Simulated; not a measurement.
# N2Br2H8, a composed functional: a self-consistent calculation at fixed positions

Program: an electronic-structure code (development build), plane waves with its own PAW datasets. The cell matches entry 1008129 of the Crystallography Open Database, at 1.005 times its volume per atom.

## Input

Lengths are in Å, energies in eV and positions fractional. Keys for the starting density, mixing and convergence are left out.

```yaml
crystal:
  lattice:
    - [5.836238, 0.0, 0.0]
    - [0.0, 5.836238, 0.0]
    - [0.0, 0.0, 4.143268]
  atoms:
    - { symbol: "N", position: [0.0, 0.0, 0.0] }
    - { symbol: "N", position: [0.5, 0.5, 0.0] }
    - { symbol: Br, position: [0.0, 0.5, 0.47] }
    - { symbol: Br, position: [0.5, 0.0, 0.53] }
    - { symbol: H, position: [0.0, 0.147, 0.147] }
    - { symbol: H, position: [0.353, 0.5, 0.147] }
    - { symbol: H, position: [0.0, 0.853, 0.147] }
    - { symbol: H, position: [0.647, 0.5, 0.147] }
    - { symbol: H, position: [0.5, 0.353, 0.853] }
    - { symbol: H, position: [0.853, 0.0, 0.853] }
    - { symbol: H, position: [0.5, 0.647, 0.853] }
    - { symbol: H, position: [0.147, 0.0, 0.853] }
kpoints:
  mp_grid: { grid: [3, 3, 4], shift: [0.0, 0.0, 0.5] }
magnetization:
  spin_polarized: false
scf:
  occupations: { method: gaussian, width: 0.0319 }
  lower_state_search: "off"
hamiltonian:
  pseudopotentials: { kind: paw }
  xc: { exchange: r2scan, correlation: pbe }
basis:
  ecutwfc: 500
```

## Result

- Free energy: -6489.8008 eV per cell, -540.8167 eV per atom (its zero depends on the PAW datasets)
- Energy extrapolated to zero smearing: -6489.8008 eV per cell
- Valence electrons: 32
- k-points at the start of the run: 6
- Spin: not polarised

Electrons near each atom are the smooth valence density's integral over a sphere (radii in Å: N 1.02, Br 1.40, H 0.66). The spheres may overlap, only waves up to 11 Å⁻¹ are summed, and the values aren't ionic charges.

| Atom | Electrons |
|---|---|
| N 1 | 5.59 |
| N 2 | 5.59 |
| Br 3 | 6.13 |
| Br 4 | 6.13 |
| H 5 | 0.88 |
| H 6 | 0.88 |
| H 7 | 0.88 |
| H 8 | 0.88 |
| H 9 | 0.88 |
| H 10 | 0.88 |
| H 11 | 0.88 |
| H 12 | 0.88 |

Long-wave Fourier components of the smooth valence density, as its integral over the cell times exp(-iG·r), in electrons:

| h k l | d, Å | Re | Im |
|---|---|---|---|
| 0 0 1 | 4.143 | 2.51 | 0.00 |
| 1 1 0 | 4.127 | 2.34 | 0.00 |
| 1 -1 0 | 4.127 | 2.34 | 0.00 |
| 0 1 1 | 3.378 | 0.00 | 2.06 |
| 0 1 -1 | 3.378 | 0.00 | -2.06 |
| 1 0 1 | 3.378 | 0.00 | -2.06 |
| 1 0 -1 | 3.378 | 0.00 | 2.06 |
| 1 1 1 | 2.924 | 13.7 | 0.00 |
| 1 1 -1 | 2.924 | 13.7 | 0.00 |
| 1 -1 1 | 2.924 | 13.7 | 0.00 |
| 1 -1 -1 | 2.924 | 13.7 | 0.00 |
| 0 2 0 | 2.918 | 13.8 | 0.00 |
| 2 0 0 | 2.918 | 13.8 | 0.00 |
| 0 2 1 | 2.386 | 3.30 | 0.00 |

This state isn't known to be the ground state.
